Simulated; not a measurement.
# Ba3MgTa2O8, PBE: a self-consistent calculation at fixed positions

Program: an electronic-structure code (development build), plane waves with its own PAW datasets. The cell is a crystal's, with a point defect. It was generated, and needn't be a real material.

## Input

Lengths are in Å, energies in eV and positions fractional. Keys for the starting density, mixing and convergence are left out.

```yaml
crystal:
  lattice:
    - [5.612344, 0.020189, 0.035743]
    - [-2.788683, 4.826726, 0.036944]
    - [0.043914, 0.077765, 6.736785]
  atoms:
    - { symbol: Ba, position: [0.328758, 0.679961, 0.67048] }
    - { symbol: Ba, position: [0.705605, 0.36888, 0.33062] }
    - { symbol: Ba, position: [0.004601, 0.985744, 0.969937] }
    - { symbol: Mg, position: [0.013291, 0.009816, 0.496613] }
    - { symbol: Ta, position: [0.32057, 0.647534, 0.164253] }
    - { symbol: Ta, position: [0.656745, 0.306746, 0.81426] }
    - { symbol: O, position: [0.997524, 0.497741, 0.985015] }
    - { symbol: O, position: [0.491444, 0.499852, 0.984602] }
    - { symbol: O, position: [0.179326, 0.343694, 0.329332] }
    - { symbol: O, position: [0.646726, 0.830867, 0.322703] }
    - { symbol: O, position: [0.204192, 0.878961, 0.325678] }
    - { symbol: O, position: [0.33814, 0.157201, 0.686484] }
    - { symbol: O, position: [0.812469, 0.651705, 0.694392] }
    - { symbol: O, position: [0.841919, 0.17539, 0.670955] }
kpoints:
  mp_grid: { grid: [4, 4, 3], shift: [0.5, 0.5, 0.5] }
magnetization:
  spin_polarized: false
scf:
  occupations: { method: fermi_dirac }
  lower_state_search: "off"
hamiltonian:
  pseudopotentials: { kind: paw }
  xc: pbe
basis:
  ecutwfc: 420
```

## Result

- Free energy: -44192.2248 eV per cell, -3156.5875 eV per atom (its zero depends on the PAW datasets)
- Energy extrapolated to zero smearing: -44192.2124 eV per cell
- Valence electrons: 114
- k-points at the start of the run: 24
- Spin: not polarised

Electrons near each atom are the smooth valence density's integral over a sphere (radii in Å: Ba 1.40, Mg 1.40, Ta 1.40, O 0.95). The spheres may overlap, only waves up to 11 Å⁻¹ are summed, and the values aren't ionic charges.

| Atom | Electrons |
|---|---|
| Ba 1 | 7.53 |
| Ba 2 | 7.49 |
| Ba 3 | 7.57 |
| Mg 4 | 10.01 |
| Ta 5 | 12.15 |
| Ta 6 | 12.68 |
| O 7 | 5.83 |
| O 8 | 5.81 |
| O 9 | 5.85 |
| O 10 | 5.75 |
| O 11 | 5.75 |
| O 12 | 5.90 |
| O 13 | 5.85 |
| O 14 | 5.87 |

Long-wave Fourier components of the smooth valence density, as its integral over the cell times exp(-iG·r), in electrons:

| h k l | d, Å | Re | Im |
|---|---|---|---|
| 0 0 1 | 6.735 | -2.28 | 3.44 |
| 1 0 0 | 4.869 | 3.28 | -2.08 |
| 1 -1 0 | 4.839 | 2.49 | -0.30 |
| 0 1 0 | 4.836 | -6.07 | -1.16 |
| 1 0 1 | 3.989 | -19.5 | -0.27 |
| 0 1 1 | 3.971 | -3.54 | 2.94 |
| 1 -1 -1 | 3.931 | -19.4 | 0.74 |
| 1 -1 1 | 3.929 | 7.84 | -0.33 |
| 1 0 -1 | 3.904 | 7.44 | -0.41 |
| 0 1 -1 | 3.886 | -29.2 | 0.34 |
| 0 0 2 | 3.368 | -10.1 | 3.89 |
| 2 -1 0 | 2.806 | 10.7 | -1.24 |
| 1 1 0 | 2.804 | 18.0 | -3.39 |
| 1 0 2 | 2.799 | 7.21 | -1.07 |

This state isn't known to be the ground state.
